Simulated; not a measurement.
# PdI2Cs2Br4, PBE: a self-consistent calculation at fixed positions

Program: an electronic-structure code (development build), plane waves with its own PAW datasets. The cell is strained, with displaced atoms. It was generated, and needn't be a real material.

## Input

Lengths are in Å, energies in eV and positions fractional. Keys for the starting density, mixing and convergence are left out.

```yaml
crystal:
  lattice:
    - [-4.310518, 4.493831, 4.737567]
    - [4.379057, -4.438739, 4.750132]
    - [4.127545, 4.255766, -4.686088]
  atoms:
    - { symbol: Pd, position: [0.004842, 0.9734, 0.949916] }
    - { symbol: I, position: [0.344436, 0.366216, 0.023005] }
    - { symbol: I, position: [0.624416, 0.64687, 0.98839] }
    - { symbol: Cs, position: [0.736011, 0.232048, 0.507312] }
    - { symbol: Cs, position: [0.261763, 0.764532, 0.510636] }
    - { symbol: Br, position: [0.149259, 0.153253, 0.31993] }
    - { symbol: Br, position: [0.240996, 0.814085, 0.001096] }
    - { symbol: Br, position: [0.809102, 0.81452, 0.622136] }
    - { symbol: Br, position: [0.777257, 0.187018, 0.007198] }
kpoints:
  mp_grid: { grid: [3, 3, 3], shift: [0.5, 0.0, 0.5] }
magnetization:
  spin_polarized: false
scf:
  occupations: { method: gaussian, width: 0.0579 }
  lower_state_search: "off"
hamiltonian:
  pseudopotentials: { kind: paw }
  xc: pbe
basis:
  ecutwfc: 420
```

## Result

- Free energy: -44478.3804 eV per cell, -4942.0423 eV per atom (its zero depends on the PAW datasets)
- Energy extrapolated to zero smearing: -44478.3804 eV per cell
- Valence electrons: 98
- k-points at the start of the run: 14
- Spin: not polarised

Electrons near each atom are the smooth valence density's integral over a sphere (radii in Å: Pd 1.40, I 1.40, Cs 1.40, Br 1.40). The spheres may overlap, only waves up to 11 Å⁻¹ are summed, and the values aren't ionic charges.

| Atom | Electrons |
|---|---|
| Pd 1 | 17.91 |
| I 2 | 14.98 |
| I 3 | 14.99 |
| Cs 4 | 6.68 |
| Cs 5 | 6.67 |
| Br 6 | 6.30 |
| Br 7 | 6.06 |
| Br 8 | 6.81 |
| Br 9 | 6.01 |

Long-wave Fourier components of the smooth valence density, as its integral over the cell times exp(-iG·r), in electrons:

| h k l | d, Å | Re | Im |
|---|---|---|---|
| 1 0 0 | 6.468 | 3.02 | -1.68 |
| 0 1 -1 | 6.390 | 8.11 | -2.67 |
| 0 1 0 | 6.379 | 8.51 | 3.97 |
| 1 0 -1 | 6.284 | 5.96 | -7.75 |
| 1 -1 0 | 6.229 | 33.2 | 1.86 |
| 0 0 1 | 5.969 | 36.0 | 3.10 |
| 1 1 -1 | 4.743 | 15.1 | -4.04 |
| 1 -1 1 | 4.372 | 36.5 | 3.19 |
| 1 -1 -1 | 4.250 | 33.9 | -0.96 |
| 0 2 -1 | 3.778 | 17.3 | 1.33 |
| 2 0 -1 | 3.769 | 14.3 | -4.67 |
| 1 1 0 | 3.748 | 20.6 | 0.30 |
| 1 1 -2 | 3.680 | 13.0 | -5.80 |
| 2 -1 0 | 3.657 | -2.06 | -5.40 |

This state isn't known to be the ground state.
